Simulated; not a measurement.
# La2GeMgO6, r2SCAN: a self-consistent calculation at fixed positions

Program: an electronic-structure code (development build), plane waves with its own PAW datasets. The cell is disordered. It was generated, and needn't be a real material.

## Input

Lengths are in Å, energies in eV and positions fractional. Keys for the starting density, mixing and convergence are left out.

```yaml
crystal:
  lattice:
    - [5.087409, 0.369095, -0.747556]
    - [-0.316467, 4.839248, -0.011775]
    - [-0.232716, 0.296921, 5.025781]
  atoms:
    - { symbol: La, position: [0.98543, 0.759825, 0.702269] }
    - { symbol: Ge, position: [0.139659, 0.400329, 0.162947] }
    - { symbol: Mg, position: [0.723265, 0.275161, 0.456696] }
    - { symbol: O, position: [0.886513, 0.123747, 0.017036] }
    - { symbol: O, position: [0.204316, 0.14757, 0.485773] }
    - { symbol: O, position: [0.327048, 0.418108, 0.638235] }
    - { symbol: O, position: [0.477169, 0.286, 0.077323] }
    - { symbol: O, position: [0.565503, 0.190341, 0.802853] }
    - { symbol: O, position: [0.432345, 0.920596, 0.622001] }
    - { symbol: La, position: [0.557773, 0.782998, 0.123372] }
kpoints:
  mp_grid: { grid: [4, 4, 4], shift: [0.5, 0.0, 0.5] }
magnetization:
  spin_polarized: false
scf:
  occupations: { method: fermi_dirac }
  lower_state_search: "off"
hamiltonian:
  pseudopotentials: { kind: paw }
  xc: r2scan
basis:
  ecutwfc: 500
```

## Result

- Free energy: -22155.3684 eV per cell, -2215.5368 eV per atom (its zero depends on the PAW datasets)
- Energy extrapolated to zero smearing: -22155.2764 eV per cell
- Valence electrons: 82
- k-points at the start of the run: 32
- Spin: not polarised

Electrons near each atom are the smooth valence density's integral over a sphere (radii in Å: La 1.40, Ge 1.40, Mg 1.40, O 0.95). The spheres may overlap, only waves up to 11 Å⁻¹ are summed, and the values aren't ionic charges.

| Atom | Electrons |
|---|---|
| La 1 | 8.43 |
| Ge 2 | 13.56 |
| Mg 3 | 9.37 |
| O 4 | 5.69 |
| O 5 | 5.70 |
| O 6 | 5.59 |
| O 7 | 5.79 |
| O 8 | 5.65 |
| O 9 | 5.64 |
| La 10 | 8.42 |

Long-wave Fourier components of the smooth valence density, as its integral over the cell times exp(-iG·r), in electrons:

| h k l | d, Å | Re | Im |
|---|---|---|---|
| 1 0 0 | 5.064 | -5.31 | -4.68 |
| 0 0 1 | 4.942 | 0.29 | -1.43 |
| 0 1 0 | 4.840 | -1.30 | -19.2 |
| 1 0 -1 | 3.922 | 2.16 | 5.44 |
| 0 1 1 | 3.570 | -9.91 | 9.28 |
| 1 1 0 | 3.533 | -5.77 | 9.91 |
| 1 -1 0 | 3.467 | -3.96 | 6.28 |
| 0 1 -1 | 3.356 | 4.39 | -7.68 |
| 1 0 1 | 3.247 | -0.12 | -3.39 |
| 1 -1 -1 | 3.100 | -9.85 | 12.9 |
| 1 1 -1 | 2.997 | 3.63 | 0.68 |
| 1 1 1 | 2.765 | -10.1 | 11.0 |
| 1 -1 1 | 2.633 | 14.8 | 7.82 |
| 2 0 0 | 2.532 | 1.35 | -5.96 |

This state isn't known to be the ground state.
